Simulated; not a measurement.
# Mo6Si2, r2SCAN: a self-consistent calculation at fixed positions

Program: an electronic-structure code (development build), plane waves with its own PAW datasets. The cell is a crystal's, with a point defect. It was generated, and needn't be a real material.

## Input

Lengths are in Å, energies in eV and positions fractional. Keys for the starting density, mixing and convergence are left out.

```yaml
crystal:
  lattice:
    - [4.993647, 0.022113, -0.058614]
    - [0.022113, 4.874367, -0.06938]
    - [-0.058614, -0.06938, 4.861839]
  atoms:
    - { symbol: Mo, position: [0.258918, 0.994174, 0.509362] }
    - { symbol: Si, position: [0.522606, 0.741589, 0.014745] }
    - { symbol: Mo, position: [0.761286, 0.986376, 0.506208] }
    - { symbol: Mo, position: [0.493485, 0.23052, 0.97657] }
    - { symbol: Mo, position: [0.014124, 0.516162, 0.744202] }
    - { symbol: Mo, position: [0.996275, 0.515722, 0.235772] }
    - { symbol: Mo, position: [0.977335, 0.00614, 0.012876] }
    - { symbol: Si, position: [0.501495, 0.4937, 0.481995] }
kpoints:
  mp_grid: { grid: [4, 4, 4], shift: [0.5, 0.5, 0.5] }
magnetization:
  spin_polarized: false
scf:
  occupations: { method: fermi_dirac }
  lower_state_search: "off"
hamiltonian:
  pseudopotentials: { kind: paw }
  xc: r2scan
basis:
  ecutwfc: 500
```

## Result

- Free energy: -31083.4827 eV per cell, -3885.4353 eV per atom (its zero depends on the PAW datasets)
- Energy extrapolated to zero smearing: -31083.3943 eV per cell
- Valence electrons: 92
- k-points at the start of the run: 32
- Spin: not polarised

Electrons near each atom are the smooth valence density's integral over a sphere (radii in Å: Mo 1.40, Si 1.40). The spheres may overlap, only waves up to 11 Å⁻¹ are summed, and the values aren't ionic charges.

| Atom | Electrons |
|---|---|
| Mo 1 | 12.95 |
| Si 2 | 3.72 |
| Mo 3 | 13.01 |
| Mo 4 | 12.93 |
| Mo 5 | 13.00 |
| Mo 6 | 13.06 |
| Mo 7 | 13.08 |
| Si 8 | 3.64 |

Long-wave Fourier components of the smooth valence density, as its integral over the cell times exp(-iG·r), in electrons:

| h k l | d, Å | Re | Im |
|---|---|---|---|
| 1 0 0 | 4.992 | 17.2 | 0.78 |
| 0 1 0 | 4.873 | 9.86 | -5.44 |
| 0 0 1 | 4.859 | 0.54 | 1.34 |
| 1 0 -1 | 3.524 | -1.09 | 2.90 |
| 1 1 0 | 3.502 | -9.14 | 10.7 |
| 0 1 -1 | 3.491 | -8.13 | -9.07 |
| 1 -1 0 | 3.473 | -7.27 | -7.10 |
| 1 0 1 | 3.442 | 1.64 | -0.55 |
| 0 1 1 | 3.393 | -5.39 | -7.98 |
| 1 1 -1 | 2.892 | 6.76 | 7.83 |
| 1 -1 1 | 2.830 | 5.55 | -5.78 |
| 1 -1 -1 | 2.820 | 4.34 | -4.06 |
| 1 1 1 | 2.793 | 3.12 | 6.05 |
| 2 0 0 | 2.496 | 13.2 | 2.87 |

This state isn't known to be the ground state.
